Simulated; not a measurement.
# WF3, a composed functional: a self-consistent calculation at fixed positions

Program: an electronic-structure code (development build), plane waves with its own PAW datasets. The system is an isolated atom, molecule or cluster in a periodic box.

## Input

Lengths are in Å, energies in eV and positions fractional. Keys for the starting density, mixing and convergence are left out.

```yaml
crystal:
  lattice:
    - [12.687519, 0.0, 0.0]
    - [0.0, 13.608909, 0.0]
    - [0.0, 0.0, 12.579471]
  atoms:
    - { symbol: W, position: [0.515381584, 0.506173694, 0.453321624], spin: 1 }
    - { symbol: F, position: [0.41379364, 0.614222223, 0.478718206] }
    - { symbol: F, position: [0.426640316, 0.385777777, 0.417347808] }
    - { symbol: F, position: [0.58620636, 0.48500059, 0.582652192] }
kpoints:
  mp_grid: { grid: [1, 1, 1], shift: [0.0, 0.0, 0.0] }
magnetization:
  spin_polarized: true
scf:
  occupations: { method: fermi_dirac, width: 0.0145 }
hamiltonian:
  pseudopotentials: { kind: paw }
  xc:
    exchange: { pbe: { weight: 1.0, kappa: 1.196, mu: 0.2074 } }
    correlation: pbesol
basis:
  ecutwfc: 420
```

## Result

- Free energy: -12816.5086 eV per cell, -3204.1271 eV per atom (its zero depends on the PAW datasets)
- Energy extrapolated to zero smearing: -12816.5086 eV per cell
- Valence electrons: 35
- k-points at the start of the run: 1
- Spin: collinear
- Total spin moment of the cell: about 3.0 μB

Electrons near each atom are the smooth valence density's integral over a sphere (radii in Å: W 1.40, F 0.96). The spheres may overlap, only waves up to 11 Å⁻¹ are summed, and the values aren't ionic charges. The spin moments are the program's own, from other spheres that don't overlap.

| Atom | Electrons | Spin moment, μB |
|---|---|---|
| W 1 | 12.35 | 1.03 |
| F 2 | 6.65 | 0.05 |
| F 3 | 6.63 | 0.04 |
| F 4 | 6.70 | 0.06 |

Long-wave Fourier components of the smooth valence density, as its integral over the cell times exp(-iG·r), in electrons:

| h k l | d, Å | Re | Im |
|---|---|---|---|
| 0 1 0 | 13.609 | -30.6 | -0.18 |
| 1 0 0 | 12.688 | -31.3 | -1.96 |
| 0 0 1 | 12.579 | -31.6 | -4.69 |
| 1 1 0 | 9.280 | 28.1 | 0.56 |
| 1 -1 0 | 9.280 | 26.9 | 0.01 |
| 0 1 1 | 9.238 | 26.4 | 3.01 |
| 0 1 -1 | 9.238 | 28.8 | -3.91 |
| 1 0 1 | 8.933 | 24.8 | 6.56 |
| 1 0 -1 | 8.933 | 31.7 | -2.45 |
| 1 1 1 | 7.468 | -21.6 | -2.77 |
| 1 1 -1 | 7.468 | -29.6 | 2.30 |
| 1 -1 1 | 7.468 | -22.2 | -5.11 |
| 1 -1 -1 | 7.468 | -25.8 | 3.52 |
| 0 2 0 | 6.804 | 20.1 | 0.38 |

This state isn't known to be the ground state.
